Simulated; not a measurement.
# Si4Re3La2, a composed functional: a self-consistent calculation at fixed positions

Program: an electronic-structure code (development build), plane waves with its own PAW datasets. The cell is a crystal's, with a point defect. It was generated, and needn't be a real material.

## Input

Lengths are in Å, energies in eV and positions fractional. Keys for the starting density, mixing and convergence are left out.

```yaml
crystal:
  lattice:
    - [-0.15092, 4.227731, 0.091072]
    - [4.170496, -0.15422, 0.02455]
    - [1.94882, 1.805646, -10.460624]
  atoms:
    - { symbol: Si, position: [0.602682, 0.374642, 0.286297] }
    - { symbol: Si, position: [0.394258, 0.645072, 0.7087] }
    - { symbol: Re, position: [0.971681, 0.720756, 0.574613] }
    - { symbol: Re, position: [0.045418, 0.287114, 0.42746] }
    - { symbol: Re, position: [0.468797, 0.228337, 0.573283] }
    - { symbol: La, position: [0.161857, 0.923881, 0.171562] }
    - { symbol: La, position: [0.833709, 0.07999, 0.833531] }
    - { symbol: Si, position: [0.710922, 0.465564, 0.066273] }
    - { symbol: Si, position: [0.293, 0.531912, 0.929663] }
kpoints:
  mp_grid: { grid: [4, 5, 2], shift: [0.0, 0.0, 0.0] }
magnetization:
  spin_polarized: false
scf:
  occupations: { method: fermi_dirac }
  lower_state_search: "off"
hamiltonian:
  pseudopotentials: { kind: paw }
  xc: { exchange: r2scan, correlation: pbe }
basis:
  ecutwfc: 500
```

## Result

- Free energy: -47722.6665 eV per cell, -5302.5185 eV per atom (its zero depends on the PAW datasets)
- Energy extrapolated to zero smearing: -47722.5903 eV per cell
- Valence electrons: 83
- k-points at the start of the run: 22
- Spin: not polarised

Electrons near each atom are the smooth valence density's integral over a sphere (radii in Å: Si 1.40, Re 1.40, La 1.40). The spheres may overlap, only waves up to 11 Å⁻¹ are summed, and the values aren't ionic charges.

| Atom | Electrons |
|---|---|
| Si 1 | 3.52 |
| Si 2 | 3.89 |
| Re 3 | 13.64 |
| Re 4 | 13.76 |
| Re 5 | 13.67 |
| La 6 | 8.22 |
| La 7 | 8.25 |
| Si 8 | 3.49 |
| Si 9 | 3.51 |

Long-wave Fourier components of the smooth valence density, as its integral over the cell times exp(-iG·r), in electrons:

| h k l | d, Å | Re | Im |
|---|---|---|---|
| 0 0 1 | 10.510 | -23.7 | 6.38 |
| 0 0 2 | 5.255 | 12.8 | -9.65 |
| 1 0 0 | 4.170 | 12.3 | -3.13 |
| 1 0 1 | 4.099 | -12.6 | -1.40 |
| 0 1 0 | 4.094 | 1.17 | -10.5 |
| 0 1 1 | 4.072 | 2.05 | 9.98 |
| 1 0 -1 | 3.685 | -0.30 | 7.13 |
| 0 1 -1 | 3.601 | 7.12 | 7.58 |
| 0 1 2 | 3.557 | 5.66 | -7.40 |
| 1 0 2 | 3.544 | 0.56 | 5.59 |
| 0 0 3 | 3.503 | -12.3 | 10.0 |
| 1 -1 0 | 3.076 | 1.61 | -8.34 |
| 1 0 -2 | 3.045 | 7.01 | -7.57 |
| 0 1 -2 | 2.979 | -14.8 | -4.03 |

This state isn't known to be the ground state.
